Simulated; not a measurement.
# Nb2C2, HSE06: a self-consistent calculation at fixed positions

Program: an electronic-structure code (development build), plane waves with its own PAW datasets. The cell is strained, with displaced atoms. It was generated, and needn't be a real material.

## Input

Lengths are in Å, energies in eV and positions fractional. Keys for the starting density, mixing and convergence are left out.

```yaml
crystal:
  lattice:
    - [-2.217623, -0.001281, 2.212448]
    - [2.214777, 0.006442, 2.209601]
    - [0.007723, 4.408723, 0.005162]
  atoms:
    - { symbol: Nb, position: [0.029859, 0.981468, 0.980021] }
    - { symbol: Nb, position: [0.54613, 0.500991, 0.532714] }
    - { symbol: C, position: [0.03187, 0.979424, 0.488968] }
    - { symbol: C, position: [0.498041, 0.475656, 0.996398] }
kpoints:
  mp_grid: { grid: [4, 4, 3], shift: [0, 0, 0] }
magnetization:
  spin_polarized: false
scf:
  occupations: { method: fermi_dirac }
hamiltonian:
  pseudopotentials: { kind: paw }
  xc: hse06
basis:
  ecutwfc: 420
```

## Result

The hybrid ran on the mesh above. Its free energy and density were then corrected to a 6×6×4 mesh, by adding the change that a PBE run showed between the two meshes.

- Free energy: -9612.5121 eV per cell, -2403.1280 eV per atom (its zero depends on the PAW datasets)
- Valence electrons: 34
- k-points at the start of the run: 26
- Spin: not polarised

Electrons near each atom are the smooth valence density's integral over a sphere (radii in Å: Nb 1.40, C 1.06). The spheres may overlap, only waves up to 11 Å⁻¹ are summed, and the values aren't ionic charges.

| Atom | Electrons |
|---|---|
| Nb 1 | 11.83 |
| Nb 2 | 11.85 |
| C 3 | 4.08 |
| C 4 | 4.12 |

Long-wave Fourier components of the smooth valence density, as its integral over the cell times exp(-iG·r), in electrons:

| h k l | d, Å | Re | Im |
|---|---|---|---|
| 0 0 1 | 4.409 | 0.13 | 2.97 |
| 1 0 0 | 3.132 | 0.12 | 0.16 |
| 0 1 0 | 3.128 | -0.04 | 0.82 |
| 0 1 1 | 2.556 | 6.84 | -0.60 |
| 1 0 -1 | 2.554 | 6.84 | -1.62 |
| 1 0 1 | 2.553 | 6.39 | -2.80 |
| 0 1 -1 | 2.546 | 6.94 | 0.66 |
| 1 -1 0 | 2.216 | 11.5 | -3.28 |
| 1 1 0 | 2.211 | 11.7 | -1.44 |
| 0 0 2 | 2.204 | 11.3 | -0.37 |
| 1 -1 -1 | 1.983 | -0.25 | -0.99 |
| 1 1 1 | 1.978 | 0.43 | 2.19 |
| 1 -1 1 | 1.977 | 0.42 | 1.27 |
| 1 1 -1 | 1.974 | -0.06 | -0.10 |

This state isn't known to be the ground state.
